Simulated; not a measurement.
# Sr2F2Cl2, a composed functional: a self-consistent calculation at fixed positions

Program: an electronic-structure code (development build), plane waves with its own PAW datasets. The cell is a slab in vacuum. It was generated, and needn't be a real material.

## Input

Lengths are in Å, energies in eV and positions fractional. Keys for the starting density, mixing and convergence are left out.

```yaml
crystal:
  lattice:
    - [6.917195, 0.0, 0.0]
    - [-0.056328, -4.088424, 0.0]
    - [0.0, 0.0, 19.35156041]
  atoms:
    - { symbol: Sr, position: [0.178268, 0.225126, 0.56075894] }
    - { symbol: Sr, position: [0.816664, 0.717411, 0.43924107] }
    - { symbol: F, position: [0.972011, 0.265687, 0.44414276] }
    - { symbol: F, position: [0.973995, 0.709428, 0.5464707] }
    - { symbol: Cl, position: [0.607505, 0.187096, 0.54404444] }
    - { symbol: Cl, position: [0.353491, 0.749464, 0.46712914] }
kpoints:
  mp_grid: { grid: [3, 5, 1], shift: [0.0, 0.5, 0.0] }
magnetization:
  spin_polarized: false
scf:
  occupations: { method: fermi_dirac }
  lower_state_search: "off"
hamiltonian:
  pseudopotentials: { kind: paw }
  xc: { exchange: b88, correlation: pbe }
efield:
  axis: 3
  dipole_correction: true
basis:
  ecutwfc: 420
```

## Result

- Free energy: -10911.8071 eV per cell, -1818.6345 eV per atom (its zero depends on the PAW datasets)
- Energy extrapolated to zero smearing: -10911.8071 eV per cell
- Valence electrons: 48
- k-points at the start of the run: 8
- Spin: not polarised

Electrons near each atom are the smooth valence density's integral over a sphere (radii in Å: Sr 1.40, F 0.96, Cl 1.28). The spheres may overlap, only waves up to 11 Å⁻¹ are summed, and the values aren't ionic charges.

| Atom | Electrons |
|---|---|
| Sr 1 | 7.98 |
| Sr 2 | 8.10 |
| F 3 | 6.74 |
| F 4 | 6.71 |
| Cl 5 | 6.23 |
| Cl 6 | 6.24 |

Long-wave Fourier components of the smooth valence density, as its integral over the cell times exp(-iG·r), in electrons:

| h k l | d, Å | Re | Im |
|---|---|---|---|
| 0 0 1 | 19.352 | -44.9 | 0.09 |
| 0 0 2 | 9.676 | 36.1 | -0.18 |
| 1 0 0 | 6.917 | 11.4 | 1.38 |
| 1 0 1 | 6.513 | -7.46 | -2.10 |
| 1 0 -1 | 6.513 | -13.5 | -0.30 |
| 0 0 3 | 6.450 | -23.8 | 0.30 |
| 1 0 2 | 5.627 | 2.61 | 2.25 |
| 1 0 -2 | 5.627 | 13.1 | -0.84 |
| 0 0 4 | 4.838 | 10.6 | -0.45 |
| 1 0 3 | 4.717 | 2.06 | -1.75 |
| 1 0 -3 | 4.717 | -10.3 | 1.73 |
| 0 1 0 | 4.088 | -0.62 | 0.16 |
| 0 1 1 | 4.000 | 3.34 | 0.73 |
| 0 1 -1 | 4.000 | -2.18 | -1.44 |

This state isn't known to be the ground state.
